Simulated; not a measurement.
# CuCrS2, PBE0: a self-consistent calculation at fixed positions

Program: an electronic-structure code (development build), plane waves with its own PAW datasets. The cell matches entry 9012112 of the Crystallography Open Database, at 0.985 times its volume per atom.

## Input

Lengths are in Å, energies in eV and positions fractional. Keys for the starting density, mixing and convergence are left out.

```yaml
crystal:
  lattice:
    - [1.72788126, 0.99759171, 6.1748868]
    - [-1.72788126, 0.99759171, 6.1748868]
    - [0.0, -1.99518342, 6.1748868]
  atoms:
    - { symbol: Cu, position: [0.1475, 0.1475, 0.1475], spin: 1.0 }
    - { symbol: Cr, position: [0.0, 0.0, 0.0], spin: -3.0 }
    - { symbol: S, position: [0.2661, 0.2661, 0.2661] }
    - { symbol: S, position: [0.7417, 0.7417, 0.7417] }
kpoints:
  mp_grid: { grid: [6, 6, 6], shift: [0, 0, 0] }
magnetization:
  spin_polarized: true
scf:
  occupations: { method: fermi_dirac, width: 0.06 }
hamiltonian:
  pseudopotentials: { kind: paw }
  xc: pbe0
basis:
  ecutwfc: 420
```

## Result

- Free energy: -11809.7538 eV per cell, -2952.4384 eV per atom (its zero depends on the PAW datasets)
- Energy extrapolated to zero smearing: -11809.7538 eV per cell
- Valence electrons: 45
- k-points at the start of the run: 32
- Spin: collinear
- Total spin moment of the cell: about -3.0 μB

Electrons near each atom are the smooth valence density's integral over a sphere (radii in Å: Cu 1.40, Cr 1.40, S 1.32). The spheres may overlap, only waves up to 11 Å⁻¹ are summed, and the values aren't ionic charges. The spin moments are the program's own, from other spheres that don't overlap.

| Atom | Electrons | Spin moment, μB |
|---|---|---|
| Cu 1 | 18.67 | -0.01 |
| Cr 2 | 13.47 | -2.78 |
| S 3 | 5.59 | 0.08 |
| S 4 | 5.60 | 0.04 |

Long-wave Fourier components of the smooth valence density, as its integral over the cell times exp(-iG·r), in electrons:

| h k l | d, Å | Re | Im |
|---|---|---|---|
| 1 1 1 | 6.175 | -1.83 | -6.38 |
| 2 2 2 | 3.087 | 15.7 | 10.5 |
| 0 0 1 | 2.954 | 17.6 | -11.6 |
| 0 1 0 | 2.954 | 17.6 | -11.6 |
| 1 0 0 | 2.954 | 17.6 | -11.6 |
| 0 1 1 | 2.848 | 0.27 | -13.5 |
| 1 0 1 | 2.848 | 0.27 | -13.5 |
| 1 1 0 | 2.848 | 0.27 | -13.5 |
| 1 1 2 | 2.514 | 0.32 | 6.83 |
| 1 2 1 | 2.514 | 0.32 | 6.83 |
| 2 1 1 | 2.514 | 0.32 | 6.83 |
| 1 2 2 | 2.328 | 5.54 | 12.9 |
| 2 1 2 | 2.328 | 5.54 | 12.9 |
| 2 2 1 | 2.328 | 5.54 | 12.9 |

This state isn't known to be the ground state. A hybrid can settle in a wrong state on a partly filled d or f shell, so these values are doubtful.
